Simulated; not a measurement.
# Sr3O7Ti2, PBE: a self-consistent calculation at fixed positions

Program: an electronic-structure code (development build), plane waves with its own PAW datasets. The cell matches entry 1530317 of the Crystallography Open Database, at 0.973 times its volume per atom.

## Input

Lengths are in Å, energies in eV and positions fractional. Keys for the starting density, mixing and convergence are left out.

```yaml
crystal:
  lattice:
    - [-1.93165356, 1.93165356, 10.10662547]
    - [1.93165356, -1.93165356, 10.10662547]
    - [1.93165356, 1.93165356, -10.10662547]
  atoms:
    - { symbol: Sr, position: [0.5, 0.5, 0.0] }
    - { symbol: O, position: [0.0, 0.0, 0.0] }
    - { symbol: Sr, position: [0.315, 0.315, 0.0] }
    - { symbol: Sr, position: [0.685, 0.685, 0.0] }
    - { symbol: O, position: [0.19, 0.19, 0.0] }
    - { symbol: O, position: [0.81, 0.81, 0.0] }
    - { symbol: O, position: [0.595, 0.095, 0.5] }
    - { symbol: O, position: [0.095, 0.595, 0.5] }
    - { symbol: O, position: [0.405, 0.905, 0.5] }
    - { symbol: O, position: [0.905, 0.405, 0.5] }
    - { symbol: Ti, position: [0.095, 0.095, 0.0] }
    - { symbol: Ti, position: [0.905, 0.905, 0.0] }
kpoints:
  mp_grid: { grid: [5, 5, 7], shift: [0.0, 0.0, 0.5] }
magnetization:
  spin_polarized: true
scf:
  occupations: { method: fermi_dirac }
hamiltonian:
  pseudopotentials: { kind: paw }
  xc: pbe
basis:
  ecutwfc: 420
```

## Result

- Free energy: -19623.5248 eV per cell, -1635.2937 eV per atom (its zero depends on the PAW datasets)
- Energy extrapolated to zero smearing: -19623.5248 eV per cell
- Valence electrons: 96
- k-points at the start of the run: 54
- Spin: collinear, with every site's spin moment under 0.01 μB

Electrons near each atom are the smooth valence density's integral over a sphere (radii in Å: Sr 1.40, O 0.95, Ti 1.40). The spheres may overlap, only waves up to 11 Å⁻¹ are summed, and the values aren't ionic charges.

| Atom | Electrons |
|---|---|
| Sr 1 | 8.10 |
| O 2 | 5.78 |
| Sr 3 | 8.11 |
| Sr 4 | 8.11 |
| O 5 | 5.68 |
| O 6 | 5.68 |
| O 7 | 5.78 |
| O 8 | 5.78 |
| O 9 | 5.78 |
| O 10 | 5.78 |
| Ti 11 | 12.35 |
| Ti 12 | 12.35 |

Long-wave Fourier components of the smooth valence density, as its integral over the cell times exp(-iG·r), in electrons:

| h k l | d, Å | Re | Im |
|---|---|---|---|
| 1 1 -1 | 10.107 | 10.9 | 0.00 |
| 2 2 -2 | 5.053 | -17.7 | 0.00 |
| 0 1 0 | 3.795 | 12.2 | 0.00 |
| 0 1 -1 | 3.795 | 12.2 | 0.00 |
| 1 0 0 | 3.795 | 12.2 | 0.00 |
| 1 0 -1 | 3.795 | 12.2 | 0.00 |
| 3 3 -3 | 3.369 | -7.04 | 0.00 |
| 1 2 -2 | 3.352 | -2.71 | 0.00 |
| 1 2 -1 | 3.352 | -2.71 | 0.00 |
| 2 1 -2 | 3.352 | -2.71 | 0.00 |
| 2 1 -1 | 3.352 | -2.71 | 0.00 |
| 2 3 -3 | 2.793 | -12.6 | 0.00 |
| 2 3 -2 | 2.793 | -12.6 | 0.00 |
| 3 2 -3 | 2.793 | -12.6 | 0.00 |

This state isn't known to be the ground state.
